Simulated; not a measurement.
# SAg, r2SCAN: a self-consistent calculation at fixed positions

Program: an electronic-structure code (development build), plane waves with its own PAW datasets. The system is an isolated atom, molecule or cluster in a periodic box.

## Input

Lengths are in Å, energies in eV and positions fractional. Keys for the starting density, mixing and convergence are left out.

```yaml
crystal:
  lattice:
    - [12.554433, 0.0, 0.0]
    - [0.0, 9.81376, 0.0]
    - [0.0, 0.0, 11.186187]
  atoms:
    - { symbol: S, position: [0.947308, 0.720508, 0.227091] }
    - { symbol: Ag, position: [0.163402, 0.574015, 0.275049] }
kpoints:
  mp_grid: { grid: [1, 1, 1], shift: [0.0, 0.0, 0.0] }
magnetization:
  spin_polarized: false
scf:
  occupations: { method: fermi_dirac }
  lower_state_search: "off"
hamiltonian:
  pseudopotentials: { kind: paw }
  xc: r2scan
basis:
  ecutwfc: 500
```

## Result

- Free energy: -8504.7084 eV per cell, -4252.3542 eV per atom (its zero depends on the PAW datasets)
- Energy extrapolated to zero smearing: -8504.5955 eV per cell
- Valence electrons: 25
- k-points at the start of the run: 1
- Spin: not polarised

Electrons near each atom are the smooth valence density's integral over a sphere (radii in Å: S 1.32, Ag 1.40). The spheres may overlap, only waves up to 11 Å⁻¹ are summed, and the values aren't ionic charges.

| Atom | Electrons |
|---|---|
| S 1 | 4.82 |
| Ag 2 | 17.71 |

Long-wave Fourier components of the smooth valence density, as its integral over the cell times exp(-iG·r), in electrons:

| h k l | d, Å | Re | Im |
|---|---|---|---|
| 1 0 0 | 12.554 | 15.2 | -13.6 |
| 0 0 1 | 11.186 | -1.97 | -23.7 |
| 0 1 0 | 9.814 | -17.1 | 13.8 |
| 1 0 1 | 8.352 | -13.8 | -11.7 |
| 1 0 -1 | 8.352 | 12.4 | 16.9 |
| 1 1 0 | 7.732 | -4.09 | 22.2 |
| 1 -1 0 | 7.732 | -14.1 | 3.76 |
| 0 1 1 | 7.377 | 15.3 | 15.9 |
| 0 1 -1 | 7.377 | -10.7 | -16.8 |
| 1 1 1 | 6.360 | 21.0 | 1.82 |
| 1 1 -1 | 6.360 | -21.3 | -5.83 |
| 1 -1 1 | 6.360 | 6.16 | 11.4 |
| 1 -1 -1 | 6.360 | -1.47 | -15.7 |
| 2 0 0 | 6.277 | -3.69 | -12.0 |

This state isn't known to be the ground state.
